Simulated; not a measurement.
# Si2Ru2Tb, r2SCAN +U: a self-consistent calculation at fixed positions

Program: an electronic-structure code (development build), plane waves with its own PAW datasets. The cell is a known structure type with other elements put in, then strained and with its atoms displaced. It was generated, and needn't be a real material.

## Input

Lengths are in Å, energies in eV and positions fractional. Keys for the starting density, mixing and convergence are left out.

```yaml
crystal:
  lattice:
    - [-0.02076, 4.270197, -0.096554]
    - [4.189864, -0.02076, -0.025257]
    - [2.114259, 2.238285, -4.971709]
  atoms:
    - { symbol: Si, position: [0.346961, 0.333475, 0.27889] }
    - { symbol: Si, position: [0.631182, 0.622336, 0.742308] }
    - { symbol: Ru, position: [0.742376, 0.238617, 0.51003], spin: 2.0 }
    - { symbol: Ru, position: [0.262302, 0.750426, 0.490934], spin: 2.0 }
    - { symbol: Tb, position: [0.027995, 0.002457, 0.990683], spin: 6.0 }
kpoints:
  mp_grid: { grid: [5, 5, 4], shift: [0.0, 0.0, 0.5] }
magnetization:
  spin_polarized: true
scf:
  occupations: { method: fermi_dirac, width: 0.0273 }
hamiltonian:
  pseudopotentials: { kind: paw }
  xc: r2scan
  hubbard:
    projectors: all-electron-ortho-atomic
    sites: [{ species: Tb, l: f, u: 6.6, j: 0.92 }]
basis:
  ecutwfc: 500
```

## Result

- Free energy: -23020.9771 eV per cell, -4604.1954 eV per atom (its zero depends on the PAW datasets)
- Energy extrapolated to zero smearing: -23020.9746 eV per cell
- Valence electrons: 59
- k-points at the start of the run: 50
- Spin: collinear, with every site's spin moment under 0.01 μB

Electrons near each atom are the smooth valence density's integral over a sphere (radii in Å: Si 1.40, Ru 1.40, Tb 1.40). The spheres may overlap, only waves up to 11 Å⁻¹ are summed, and the values aren't ionic charges.

| Atom | Electrons |
|---|---|
| Si 1 | 3.94 |
| Si 2 | 3.78 |
| Ru 3 | 15.43 |
| Ru 4 | 15.43 |
| Tb 5 | 16.59 |

Eigenvalues of the Hubbard occupation matrices (spin up; spin down):

- Tb 5 4f: 0.00 0.00 0.00 1.00 1.00 1.00 1.00; 0.00 0.00 0.00 1.00 1.00 1.00 1.00

Long-wave Fourier components of the smooth valence density, as its integral over the cell times exp(-iG·r), in electrons:

| h k l | d, Å | Re | Im |
|---|---|---|---|
| 0 0 1 | 4.907 | -11.8 | 1.01 |
| 1 0 1 | 3.980 | 11.0 | -1.63 |
| 0 1 1 | 3.870 | 11.4 | 0.40 |
| 1 0 0 | 3.849 | 9.49 | -2.52 |
| 0 1 0 | 3.836 | 12.1 | -0.50 |
| 1 -1 0 | 3.005 | -5.94 | -1.04 |
| 1 1 1 | 2.974 | -5.91 | -1.51 |
| 1 0 2 | 2.655 | 12.5 | -0.70 |
| 0 1 2 | 2.594 | 9.69 | 1.00 |
| 1 1 2 | 2.591 | 26.6 | -0.55 |
| 1 -1 1 | 2.590 | 26.4 | -1.87 |
| 0 1 -1 | 2.563 | 9.36 | -0.58 |
| 1 0 -1 | 2.540 | 12.6 | -2.18 |
| 1 -1 -1 | 2.536 | 25.6 | -2.87 |

This state isn't known to be the ground state. An open f shell has many self-consistent states, and a run often ends in a higher one.
